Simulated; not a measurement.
# Er2V4, PBE: a self-consistent calculation at fixed positions

Program: an electronic-structure code (development build), plane waves with its own PAW datasets. The cell is a known structure type with other elements put in, then strained and with its atoms displaced. It was generated, and needn't be a real material.

## Input

Lengths are in Å, energies in eV and positions fractional. Keys for the starting density, mixing and convergence are left out.

```yaml
crystal:
  lattice:
    - [0.06987, 3.929114, 3.874309]
    - [3.832748, 0.168202, 3.775977]
    - [3.843526, 3.841561, 0.157424]
  atoms:
    - { symbol: Er, position: [0.002884, 0.002617, 0.002312] }
    - { symbol: Er, position: [0.24491, 0.238189, 0.257477] }
    - { symbol: V, position: [0.610678, 0.613255, 0.637442] }
    - { symbol: V, position: [0.151697, 0.631673, 0.601375] }
    - { symbol: V, position: [0.609942, 0.621925, 0.137117] }
    - { symbol: V, position: [0.611569, 0.101748, 0.65439] }
kpoints:
  mp_grid: { grid: [4, 4, 4], shift: [0.0, 0.0, 0.0] }
magnetization:
  spin_polarized: false
scf:
  occupations: { method: fermi_dirac }
  lower_state_search: "off"
hamiltonian:
  pseudopotentials: { kind: paw }
  xc: pbe
basis:
  ecutwfc: 420
```

## Result

- Free energy: -35819.2478 eV per cell, -5969.8746 eV per atom (its zero depends on the PAW datasets)
- Energy extrapolated to zero smearing: -35818.6188 eV per cell
- Valence electrons: 96
- k-points at the start of the run: 36
- Spin: not polarised

Electrons near each atom are the smooth valence density's integral over a sphere (radii in Å: Er 1.40, V 1.40). The spheres may overlap, only waves up to 11 Å⁻¹ are summed, and the values aren't ionic charges.

| Atom | Electrons |
|---|---|
| Er 1 | 20.17 |
| Er 2 | 20.19 |
| V 3 | 12.24 |
| V 4 | 12.31 |
| V 5 | 12.35 |
| V 6 | 12.31 |

Long-wave Fourier components of the smooth valence density, as its integral over the cell times exp(-iG·r), in electrons:

| h k l | d, Å | Re | Im |
|---|---|---|---|
| 1 1 1 | 4.520 | 1.44 | 2.58 |
| 1 0 0 | 4.412 | 0.27 | -6.56 |
| 0 0 1 | 4.275 | 2.62 | -3.15 |
| 0 1 0 | 4.260 | 4.94 | -2.45 |
| 0 1 1 | 3.802 | 1.95 | -0.93 |
| 1 0 1 | 3.794 | -0.87 | -0.24 |
| 1 1 0 | 3.740 | 2.59 | -2.59 |
| 2 1 1 | 2.758 | 27.6 | 2.81 |
| 1 1 2 | 2.713 | 27.0 | -0.86 |
| 1 2 1 | 2.686 | 27.0 | -2.12 |
| 1 -1 0 | 2.659 | 26.8 | 1.59 |
| 1 0 -1 | 2.647 | 26.7 | 5.35 |
| 0 1 -1 | 2.578 | 26.3 | -1.81 |
| 2 1 2 | 2.346 | 22.6 | -21.8 |

This state isn't known to be the ground state.
